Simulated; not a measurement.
# K2ScF6Na, a composed functional: a self-consistent calculation at fixed positions

Program: an electronic-structure code (development build), plane waves with its own PAW datasets. The cell is strained, with displaced atoms. It was generated, and needn't be a real material.

## Input

Lengths are in Å, energies in eV and positions fractional. Keys for the starting density, mixing and convergence are left out.

```yaml
crystal:
  lattice:
    - [-0.000747, 4.24817, 4.252437]
    - [4.242813, -0.0029, 4.25459]
    - [4.240608, 4.248119, -0.000695]
  atoms:
    - { symbol: K, position: [0.255341, 0.251994, 0.259028] }
    - { symbol: K, position: [0.761656, 0.74034, 0.761589] }
    - { symbol: Sc, position: [0.997496, 0.006676, 0.996247] }
    - { symbol: F, position: [0.749214, 0.232202, 0.236687] }
    - { symbol: F, position: [0.225544, 0.766342, 0.252331] }
    - { symbol: F, position: [0.234398, 0.777847, 0.761298] }
    - { symbol: F, position: [0.775955, 0.236898, 0.754975] }
    - { symbol: F, position: [0.246017, 0.235886, 0.755952] }
    - { symbol: F, position: [0.756466, 0.759547, 0.234862] }
    - { symbol: Na, position: [0.505961, 0.483492, 0.50833] }
kpoints:
  mp_grid: { grid: [4, 4, 4], shift: [0.5, 0.0, 0.5] }
magnetization:
  spin_polarized: false
scf:
  occupations: { method: fermi_dirac, width: 0.0258 }
  lower_state_search: "off"
hamiltonian:
  pseudopotentials: { kind: paw }
  xc: { exchange: { slater: 0.78, b88: 0.22 }, correlation: lyp }
basis:
  ecutwfc: 420
```

## Result

- Free energy: -11293.6326 eV per cell, -1129.3633 eV per atom (its zero depends on the PAW datasets)
- Energy extrapolated to zero smearing: -11293.6326 eV per cell
- Valence electrons: 80
- k-points at the start of the run: 32
- Spin: not polarised

Electrons near each atom are the smooth valence density's integral over a sphere (radii in Å: K 1.40, Sc 1.40, F 0.96, Na 1.40). The spheres may overlap, only waves up to 11 Å⁻¹ are summed, and the values aren't ionic charges.

| Atom | Electrons |
|---|---|
| K 1 | 7.78 |
| K 2 | 7.78 |
| Sc 3 | 10.33 |
| F 4 | 6.69 |
| F 5 | 6.67 |
| F 6 | 6.69 |
| F 7 | 6.69 |
| F 8 | 6.68 |
| F 9 | 6.67 |
| Na 10 | 8.58 |

Long-wave Fourier components of the smooth valence density, as its integral over the cell times exp(-iG·r), in electrons:

| h k l | d, Å | Re | Im |
|---|---|---|---|
| 0 1 0 | 4.909 | 4.18 | -1.18 |
| 1 0 0 | 4.905 | 3.98 | 0.41 |
| 0 0 1 | 4.905 | 2.69 | 0.59 |
| 1 1 1 | 4.904 | 4.49 | -0.10 |
| 1 1 0 | 4.254 | 15.0 | 0.65 |
| 1 0 1 | 4.250 | 15.3 | 2.51 |
| 0 1 1 | 4.242 | 15.4 | 1.21 |
| 0 1 -1 | 3.007 | 12.0 | 1.12 |
| 2 1 1 | 3.005 | 12.1 | -0.55 |
| 1 2 1 | 3.004 | 12.5 | -1.22 |
| 1 -1 0 | 3.003 | 12.4 | -2.57 |
| 1 0 -1 | 3.003 | 12.0 | 0.27 |
| 1 1 2 | 3.001 | 12.2 | -0.69 |
| 1 2 0 | 2.565 | 0.62 | -1.51 |

This state isn't known to be the ground state.
